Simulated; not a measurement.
# SmN, a composed functional: a self-consistent calculation at fixed positions

Program: an electronic-structure code (development build), plane waves with its own PAW datasets. The cell is a known structure type with other elements put in, at an estimated volume. It was generated, and needn't be a real material.

## Input

Lengths are in Å, energies in eV and positions fractional. Keys for the starting density, mixing and convergence are left out.

```yaml
crystal:
  lattice:
    - [0.0, 2.536667, 2.536667]
    - [2.536667, 0.0, 2.536667]
    - [2.536667, 2.536667, 0.0]
  atoms:
    - { symbol: Sm, position: [0.0, 0.0, 0.0], spin: 5.0 }
    - { symbol: "N", position: [0.5, 0.5, 0.5] }
kpoints:
  mp_grid: { grid: [4, 4, 4], shift: [0, 0, 0] }
magnetization:
  spin_polarized: true
scf:
  occupations: { method: fermi_dirac }
hamiltonian:
  pseudopotentials: { kind: paw }
  xc:
    exchange: pbe
    correlation: pbe
    exx: { coeff: 0.253, omega: 0.288 }
basis:
  ecutwfc: 420
```

## Result

The hybrid ran on the mesh above. Its free energy and density were then corrected to a 6×6×6 mesh, by adding the change that a PBE run showed between the two meshes.

- Free energy: -8632.9948 eV per cell, -4316.4974 eV per atom (its zero depends on the PAW datasets)
- Valence electrons: 21
- Spin: collinear
- Total spin moment of the cell: about 5.0 μB

Electrons near each atom are the smooth valence density's integral over a sphere (radii in Å: Sm 1.40, N 1.02). The spheres may overlap, only waves up to 11 Å⁻¹ are summed, and the values aren't ionic charges. The spin moments are the program's own, from other spheres that don't overlap.

| Atom | Electrons | Spin moment, μB |
|---|---|---|
| Sm 1 | 13.65 | 4.97 |
| N 2 | 4.81 | -0.15 |

Long-wave Fourier components of the smooth valence density, as its integral over the cell times exp(-iG·r), in electrons:

| h k l | d, Å | Re | Im |
|---|---|---|---|
| 0 0 1 | 2.929 | 4.94 | 0.00 |
| 0 1 0 | 2.929 | 4.94 | 0.00 |
| 1 0 0 | 2.929 | 4.94 | 0.00 |
| 1 1 1 | 2.929 | 4.94 | 0.00 |
| 0 1 1 | 2.537 | 10.2 | 0.00 |
| 1 0 1 | 2.537 | 10.2 | 0.00 |
| 1 1 0 | 2.537 | 10.2 | 0.00 |
| 0 1 -1 | 1.794 | 5.62 | 0.00 |
| 1 0 -1 | 1.794 | 5.62 | 0.00 |
| 1 1 2 | 1.794 | 5.63 | 0.00 |
| 1 2 1 | 1.794 | 5.62 | 0.00 |
| 1 -1 0 | 1.794 | 5.63 | 0.00 |
| 2 1 1 | 1.794 | 5.62 | 0.00 |
| 0 1 2 | 1.530 | 1.72 | 0.00 |

This state isn't known to be the ground state. An open f shell has many self-consistent states, and a run often ends in a higher one.
